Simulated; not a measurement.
# Ag2Yb2Ge2, a composed functional: a self-consistent calculation at fixed positions

Program: an electronic-structure code (development build), plane waves with its own PAW datasets. The cell is a known structure type with other elements put in, then strained and with its atoms displaced. It was generated, and needn't be a real material.

## Input

Lengths are in Å, energies in eV and positions fractional. Keys for the starting density, mixing and convergence are left out.

```yaml
crystal:
  lattice:
    - [-0.020059, 4.191115, -0.019761]
    - [5.550716, -2.122807, -0.062857]
    - [-1.199309, 2.128702, -5.73979]
  atoms:
    - { symbol: Ag, position: [0.203421, 0.802146, 0.408863] }
    - { symbol: Ag, position: [0.800476, 0.192362, 0.595752] }
    - { symbol: Yb, position: [0.442217, 0.660205, 0.778306] }
    - { symbol: Yb, position: [0.562422, 0.335325, 0.224963] }
    - { symbol: Ge, position: [0.148568, 0.104954, 0.810451] }
    - { symbol: Ge, position: [0.843104, 0.881956, 0.188929] }
kpoints:
  mp_grid: { grid: [5, 4, 3], shift: [0.0, 0.5, 0.0] }
magnetization:
  spin_polarized: false
scf:
  occupations: { method: fermi_dirac }
  lower_state_search: standard
hamiltonian:
  pseudopotentials: { kind: paw }
  xc: { exchange: r2scan, correlation: pbesol }
basis:
  ecutwfc: 500
```

## Result

- Free energy: -51478.3854 eV per cell, -8579.7309 eV per atom (its zero depends on the PAW datasets)
- Energy extrapolated to zero smearing: -51478.2594 eV per cell
- Valence electrons: 114
- k-points at the start of the run: 30
- Spin: not polarised

Electrons near each atom are the smooth valence density's integral over a sphere (radii in Å: Ag 1.40, Yb 1.40, Ge 1.40). The spheres may overlap, only waves up to 11 Å⁻¹ are summed, and the values aren't ionic charges.

| Atom | Electrons |
|---|---|
| Ag 1 | 18.27 |
| Ag 2 | 18.26 |
| Yb 3 | 21.96 |
| Yb 4 | 21.94 |
| Ge 5 | 13.10 |
| Ge 6 | 13.09 |

Long-wave Fourier components of the smooth valence density, as its integral over the cell times exp(-iG·r), in electrons:

| h k l | d, Å | Re | Im |
|---|---|---|---|
| 0 0 1 | 5.745 | -11.7 | 0.35 |
| 0 1 0 | 5.440 | 8.21 | 0.66 |
| 0 1 -1 | 4.389 | -2.67 | -0.36 |
| 1 -1 1 | 3.802 | -12.1 | 0.76 |
| 1 0 0 | 3.762 | -12.9 | 0.72 |
| 1 0 1 | 3.629 | 6.18 | 1.00 |
| 1 -1 0 | 3.626 | 4.19 | 0.18 |
| 0 1 1 | 3.621 | -7.79 | 0.71 |
| 0 0 2 | 2.872 | -34.5 | 0.29 |
| 1 -1 2 | 2.853 | -19.3 | 0.52 |
| 1 0 -1 | 2.818 | -20.0 | -0.16 |
| 1 -2 1 | 2.773 | 46.9 | -2.67 |
| 0 1 -2 | 2.767 | 29.3 | 1.24 |
| 1 1 0 | 2.744 | 46.7 | -0.01 |

This state isn't known to be the ground state.
